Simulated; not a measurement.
# Te6Ta4, a composed functional: a self-consistent calculation at fixed positions

Program: an electronic-structure code (development build), plane waves with its own PAW datasets. The cell matches entry 1539830 of the Crystallography Open Database, at 1.044 times its volume per atom.

## Input

Lengths are in Å, energies in eV and positions fractional. Keys for the starting density, mixing and convergence are left out.

```yaml
crystal:
  lattice:
    - [10.38424187, 1.7728946, 0.0]
    - [10.38424187, -1.7728946, 0.0]
    - [10.00762731, 0.0, -7.32447435]
  atoms:
    - { symbol: Te, position: [0.10522, 0.10522, 0.76189] }
    - { symbol: Te, position: [0.89478, 0.89478, 0.23811] }
    - { symbol: Ta, position: [0.2301, 0.2301, 0.92892] }
    - { symbol: Ta, position: [0.7699, 0.7699, 0.07108] }
    - { symbol: Ta, position: [0.41688, 0.41688, 0.02285] }
    - { symbol: Ta, position: [0.58312, 0.58312, 0.97715] }
    - { symbol: Te, position: [0.18734, 0.18734, 0.33836] }
    - { symbol: Te, position: [0.81266, 0.81266, 0.66164] }
    - { symbol: Te, position: [0.43128, 0.43128, 0.77611] }
    - { symbol: Te, position: [0.56872, 0.56872, 0.22389] }
kpoints:
  mp_grid: { grid: [5, 5, 3], shift: [0.0, 0.0, 0.0] }
magnetization:
  spin_polarized: false
scf:
  occupations: { method: fermi_dirac }
  lower_state_search: "off"
hamiltonian:
  pseudopotentials: { kind: paw }
  xc: { exchange: { rpbe: 0.35, rpw86: 0.65 }, correlation: pbe }
basis:
  ecutwfc: 420
```

## Result

- Free energy: -82036.9890 eV per cell, -8203.6989 eV per atom (its zero depends on the PAW datasets)
- Energy extrapolated to zero smearing: -82036.9162 eV per cell
- Valence electrons: 148
- k-points at the start of the run: 24
- Spin: not polarised

Electrons near each atom are the smooth valence density's integral over a sphere (radii in Å: Te 1.40, Ta 1.40). The spheres may overlap, only waves up to 11 Å⁻¹ are summed, and the values aren't ionic charges.

| Atom | Electrons |
|---|---|
| Te 1 | 14.19 |
| Te 2 | 14.19 |
| Ta 3 | 11.16 |
| Ta 4 | 11.16 |
| Ta 5 | 11.11 |
| Ta 6 | 11.11 |
| Te 7 | 14.20 |
| Te 8 | 14.20 |
| Te 9 | 14.23 |
| Te 10 | 14.23 |

Long-wave Fourier components of the smooth valence density, as its integral over the cell times exp(-iG·r), in electrons:

| h k l | d, Å | Re | Im |
|---|---|---|---|
| 1 1 1 | 10.370 | -0.18 | 0.00 |
| 0 0 1 | 7.324 | 34.8 | 0.00 |
| 1 1 0 | 6.133 | -4.92 | 0.00 |
| 1 1 2 | 5.843 | 6.36 | 0.00 |
| 2 2 2 | 5.185 | -4.35 | 0.00 |
| 2 2 1 | 4.338 | 10.2 | 0.00 |
| 2 2 3 | 4.133 | 11.7 | 0.00 |
| 0 0 2 | 3.662 | -26.5 | 0.00 |
| 1 1 -1 | 3.510 | 9.39 | 0.00 |
| 3 3 3 | 3.457 | 43.6 | 0.00 |
| 0 1 0 | 3.406 | -5.40 | 0.00 |
| 1 0 0 | 3.406 | -5.40 | 0.00 |
| 1 1 3 | 3.399 | -16.7 | 0.00 |
| 0 1 1 | 3.393 | -6.77 | 0.00 |

This state isn't known to be the ground state.
